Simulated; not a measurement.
# Os2Zn6, r2SCAN: a self-consistent calculation at fixed positions

Program: an electronic-structure code (development build), plane waves with its own PAW datasets. The cell is a known structure type with other elements put in, at an estimated volume. It was generated, and needn't be a real material.

## Input

Lengths are in Å, energies in eV and positions fractional. Keys for the starting density, mixing and convergence are left out.

```yaml
crystal:
  lattice:
    - [0.0, 3.738139, 0.0]
    - [3.738139, 0.0, 0.0]
    - [1.86907, 1.86907, -7.711884]
  atoms:
    - { symbol: Os, position: [0.11755, 0.11755, 0.7649] }
    - { symbol: Os, position: [0.88245, 0.88245, 0.2351] }
    - { symbol: Zn, position: [0.5, 0.0, 0.0] }
    - { symbol: Zn, position: [0.0, 0.5, 0.0] }
    - { symbol: Zn, position: [0.75, 0.25, 0.5] }
    - { symbol: Zn, position: [0.25, 0.75, 0.5] }
    - { symbol: Zn, position: [0.62872, 0.62872, 0.74256] }
    - { symbol: Zn, position: [0.37128, 0.37128, 0.25744] }
kpoints:
  mp_grid: { grid: [5, 5, 3], shift: [0.0, 0.0, 0.0] }
magnetization:
  spin_polarized: false
scf:
  occupations: { method: fermi_dirac, width: 0.0754 }
  lower_state_search: "off"
hamiltonian:
  pseudopotentials: { kind: paw }
  xc: r2scan
basis:
  ecutwfc: 500
```

## Result

- Free energy: -42748.9479 eV per cell, -5343.6185 eV per atom (its zero depends on the PAW datasets)
- Energy extrapolated to zero smearing: -42748.9150 eV per cell
- Valence electrons: 104
- k-points at the start of the run: 24
- Spin: not polarised

Electrons near each atom are the smooth valence density's integral over a sphere (radii in Å: Os 1.40, Zn 1.40). The spheres may overlap, only waves up to 11 Å⁻¹ are summed, and the values aren't ionic charges.

| Atom | Electrons |
|---|---|
| Os 1 | 14.94 |
| Os 2 | 14.94 |
| Zn 3 | 11.79 |
| Zn 4 | 11.79 |
| Zn 5 | 11.62 |
| Zn 6 | 11.62 |
| Zn 7 | 11.68 |
| Zn 8 | 11.68 |

Long-wave Fourier components of the smooth valence density, as its integral over the cell times exp(-iG·r), in electrons:

| h k l | d, Å | Re | Im |
|---|---|---|---|
| 0 0 1 | 7.712 | 1.65 | 0.00 |
| 0 0 2 | 3.856 | -3.10 | 0.00 |
| 0 1 0 | 3.633 | 3.26 | 0.00 |
| 0 1 1 | 3.633 | 3.25 | 0.00 |
| 1 0 0 | 3.633 | 3.26 | 0.00 |
| 1 0 1 | 3.633 | 3.25 | 0.00 |
| 0 1 2 | 3.023 | 1.75 | 0.00 |
| 0 1 -1 | 3.023 | 1.75 | 0.00 |
| 1 0 2 | 3.023 | 1.75 | 0.00 |
| 1 0 -1 | 3.023 | 1.75 | 0.00 |
| 1 1 1 | 2.643 | 0.02 | 0.00 |
| 0 0 3 | 2.571 | -2.13 | 0.00 |
| 1 1 0 | 2.501 | 0.62 | 0.00 |
| 1 1 2 | 2.501 | 0.62 | 0.00 |

This state isn't known to be the ground state.
